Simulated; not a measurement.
# N2Ti2Br2, PBE: a self-consistent calculation at fixed positions

Program: an electronic-structure code (development build), plane waves with its own PAW datasets. The cell is a known structure type with other elements put in, then strained and with its atoms displaced. It was generated, and needn't be a real material.

## Input

Lengths are in Å, energies in eV and positions fractional. Keys for the starting density, mixing and convergence are left out.

```yaml
crystal:
  lattice:
    - [3.672909, -0.063591, 0.026444]
    - [-0.056718, 3.327868, 0.020498]
    - [0.060087, 0.052222, 8.255418]
  atoms:
    - { symbol: "N", position: [0.994751, 0.006466, 0.965074] }
    - { symbol: "N", position: [0.508393, 0.500681, 0.027749] }
    - { symbol: Ti, position: [0.993384, 0.500939, 0.077336] }
    - { symbol: Ti, position: [0.503209, 0.007534, 0.921451] }
    - { symbol: Br, position: [0.990904, 0.000734, 0.315903] }
    - { symbol: Br, position: [0.504055, 0.498029, 0.685391] }
kpoints:
  mp_grid: { grid: [5, 5, 2], shift: [0.5, 0.5, 0.5] }
magnetization:
  spin_polarized: false
scf:
  occupations: { method: gaussian, width: 0.0172 }
  lower_state_search: "off"
hamiltonian:
  pseudopotentials: { kind: paw }
  xc: pbe
basis:
  ecutwfc: 420
```

## Result

- Free energy: -11340.6045 eV per cell, -1890.1007 eV per atom (its zero depends on the PAW datasets)
- Energy extrapolated to zero smearing: -11340.6045 eV per cell
- Valence electrons: 48
- k-points at the start of the run: 25
- Spin: not polarised

Electrons near each atom are the smooth valence density's integral over a sphere (radii in Å: N 1.02, Ti 1.40, Br 1.40). The spheres may overlap, only waves up to 11 Å⁻¹ are summed, and the values aren't ionic charges.

| Atom | Electrons |
|---|---|
| N 1 | 5.26 |
| N 2 | 5.28 |
| Ti 3 | 12.34 |
| Ti 4 | 12.46 |
| Br 5 | 6.14 |
| Br 6 | 6.15 |

Long-wave Fourier components of the smooth valence density, as the integral over the cell of the density times exp(-iG·r), in electrons:

| h k l | d, Å | Re | Im |
|---|---|---|---|
| 0 0 1 | 8.254 | 23.8 | 0.31 |
| 0 0 2 | 4.127 | 11.5 | 0.47 |
| 1 0 0 | 3.671 | -0.02 | 1.18 |
| 1 0 1 | 3.373 | 0.15 | -11.6 |
| 1 0 -1 | 3.336 | -0.22 | 12.7 |
| 0 1 0 | 3.326 | -0.01 | -0.53 |
| 0 1 1 | 3.099 | 0.16 | 2.36 |
| 0 1 -1 | 3.071 | -0.33 | -3.15 |
| 1 0 2 | 2.763 | 0.08 | -5.00 |
| 0 0 3 | 2.751 | 11.4 | 0.33 |
| 1 0 -2 | 2.723 | -0.08 | 5.74 |
| 0 1 2 | 2.606 | 0.16 | 15.9 |
| 0 1 -2 | 2.574 | -0.50 | -16.1 |
| 1 -1 0 | 2.508 | -2.67 | -0.35 |

This state isn't known to be the ground state.
